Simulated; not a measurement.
# Ce2Sn2Hg2, a composed functional: a self-consistent calculation at fixed positions

Program: an electronic-structure code (development build), plane waves with its own PAW datasets. The cell is a known structure type with other elements put in, at an estimated volume. It was generated, and needn't be a real material.

## Input

Lengths are in Å, energies in eV and positions fractional. Keys for the starting density, mixing and convergence are left out.

```yaml
crystal:
  lattice:
    - [2.455616, 4.25325, 0.0]
    - [-2.455616, 4.25325, 0.0]
    - [0.0, 0.0, 8.016727]
  atoms:
    - { symbol: Ce, position: [0.0, 0.0, 0.02326] }
    - { symbol: Ce, position: [0.0, 0.0, 0.52326] }
    - { symbol: Sn, position: [0.6667, 0.6666, 0.8014] }
    - { symbol: Sn, position: [0.3334, 0.3333, 0.3014] }
    - { symbol: Hg, position: [0.6667, 0.6666, 0.22] }
    - { symbol: Hg, position: [0.3334, 0.3333, 0.72] }
kpoints:
  mp_grid: { grid: [4, 4, 3], shift: [0.0, 0.0, 0.5] }
magnetization:
  spin_polarized: false
scf:
  occupations: { method: fermi_dirac, width: 0.0657 }
  lower_state_search: "off"
hamiltonian:
  pseudopotentials: { kind: paw }
  xc: { exchange: { rpbe: 0.57, slater: 0.43 }, correlation: pbe }
basis:
  ecutwfc: 420
```

## Result

- Free energy: -52151.8854 eV per cell, -8691.9809 eV per atom (its zero depends on the PAW datasets)
- Energy extrapolated to zero smearing: -52151.7274 eV per cell
- Valence electrons: 92
- k-points at the start of the run: 17
- Spin: not polarised

Electrons near each atom are the smooth valence density's integral over a sphere (radii in Å: Ce 1.40, Sn 1.40, Hg 1.40). The spheres may overlap, only waves up to 11 Å⁻¹ are summed, and the values aren't ionic charges.

| Atom | Electrons |
|---|---|
| Ce 1 | 9.26 |
| Ce 2 | 9.26 |
| Sn 3 | 12.27 |
| Sn 4 | 12.27 |
| Hg 5 | 18.66 |
| Hg 6 | 18.66 |

Long-wave Fourier components of the smooth valence density, as its integral over the cell times exp(-iG·r), in electrons:

| h k l | d, Å | Re | Im |
|---|---|---|---|
| 0 1 0 | 4.253 | -11.8 | -0.01 |
| 1 0 0 | 4.253 | -11.8 | 0.01 |
| 1 1 0 | 4.253 | -11.8 | 0.00 |
| 0 0 2 | 4.008 | -31.4 | -2.96 |
| 0 1 1 | 3.757 | 9.00 | 10.1 |
| 0 1 -1 | 3.757 | -9.00 | 10.1 |
| 1 0 1 | 3.757 | 9.00 | 10.1 |
| 1 0 -1 | 3.757 | -9.00 | 10.1 |
| 1 1 1 | 3.757 | -9.00 | -10.1 |
| 1 1 -1 | 3.757 | 9.00 | -10.1 |
| 0 1 2 | 2.917 | 25.8 | -2.76 |
| 0 1 -2 | 2.917 | 25.8 | 2.77 |
| 1 0 2 | 2.917 | 25.8 | -2.77 |
| 1 0 -2 | 2.917 | 25.8 | 2.76 |

This state isn't known to be the ground state.
